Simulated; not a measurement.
# N3Ga3, r2SCAN: a self-consistent calculation at fixed positions

Program: an electronic-structure code (development build), plane waves with its own PAW datasets. The system is an isolated atom, molecule or cluster in a periodic box.

## Input

Lengths are in Å, energies in eV and positions fractional. Keys for the starting density, mixing and convergence are left out.

```yaml
crystal:
  lattice:
    - [14.853357, 0.0, 0.0]
    - [0.0, 16.430328, 0.0]
    - [0.0, 0.0, 13.712468]
  atoms:
    - { symbol: "N", position: [0.545326727, 0.462460198, 0.50057918] }
    - { symbol: Ga, position: [0.610677717, 0.366763974, 0.46163588] }
    - { symbol: Ga, position: [0.418231797, 0.443605594, 0.497620034] }
    - { symbol: Ga, position: [0.575706722, 0.554548667, 0.421714222] }
    - { symbol: "N", position: [0.389322283, 0.351955405, 0.578285778] }
    - { symbol: "N", position: [0.510255249, 0.648044595, 0.458855764] }
kpoints:
  mp_grid: { grid: [1, 1, 1], shift: [0.0, 0.0, 0.0] }
magnetization:
  spin_polarized: false
scf:
  occupations: { method: cold, width: 0.16 }
  lower_state_search: "off"
hamiltonian:
  pseudopotentials: { kind: paw }
  xc: r2scan
basis:
  ecutwfc: 500
```

## Result

- Free energy: -12511.6932 eV per cell, -2085.2822 eV per atom (its zero depends on the PAW datasets)
- Energy extrapolated to zero smearing: -12511.6889 eV per cell
- Valence electrons: 54
- k-points at the start of the run: 1
- Spin: not polarised

Electrons near each atom are the smooth valence density's integral over a sphere (radii in Å: N 1.02, Ga 1.40). The spheres may overlap, only waves up to 11 Å⁻¹ are summed, and the values aren't ionic charges.

| Atom | Electrons |
|---|---|
| N 1 | 4.83 |
| Ga 2 | 11.86 |
| Ga 3 | 12.18 |
| Ga 4 | 12.27 |
| N 5 | 4.33 |
| N 6 | 4.35 |

Long-wave Fourier components of the smooth valence density, as its integral over the cell times exp(-iG·r), in electrons:

| h k l | d, Å | Re | Im |
|---|---|---|---|
| 0 1 0 | 16.430 | -43.1 | -10.7 |
| 1 0 0 | 14.853 | -45.7 | 6.06 |
| 0 0 1 | 13.713 | -50.2 | -7.86 |
| 1 1 0 | 11.018 | 36.0 | 2.69 |
| 1 -1 0 | 11.018 | 37.4 | -11.8 |
| 0 1 1 | 10.528 | 42.8 | 17.2 |
| 0 1 -1 | 10.528 | 37.4 | 3.49 |
| 1 0 1 | 10.075 | 48.6 | 1.51 |
| 1 0 -1 | 10.075 | 36.4 | -12.4 |
| 1 1 1 | 8.589 | -41.0 | -10.9 |
| 1 1 -1 | 8.589 | -26.9 | 4.51 |
| 1 -1 1 | 8.589 | -36.6 | 6.67 |
| 1 -1 -1 | 8.589 | -32.4 | 15.4 |
| 0 2 0 | 8.215 | 18.5 | 14.4 |

This state isn't known to be the ground state.
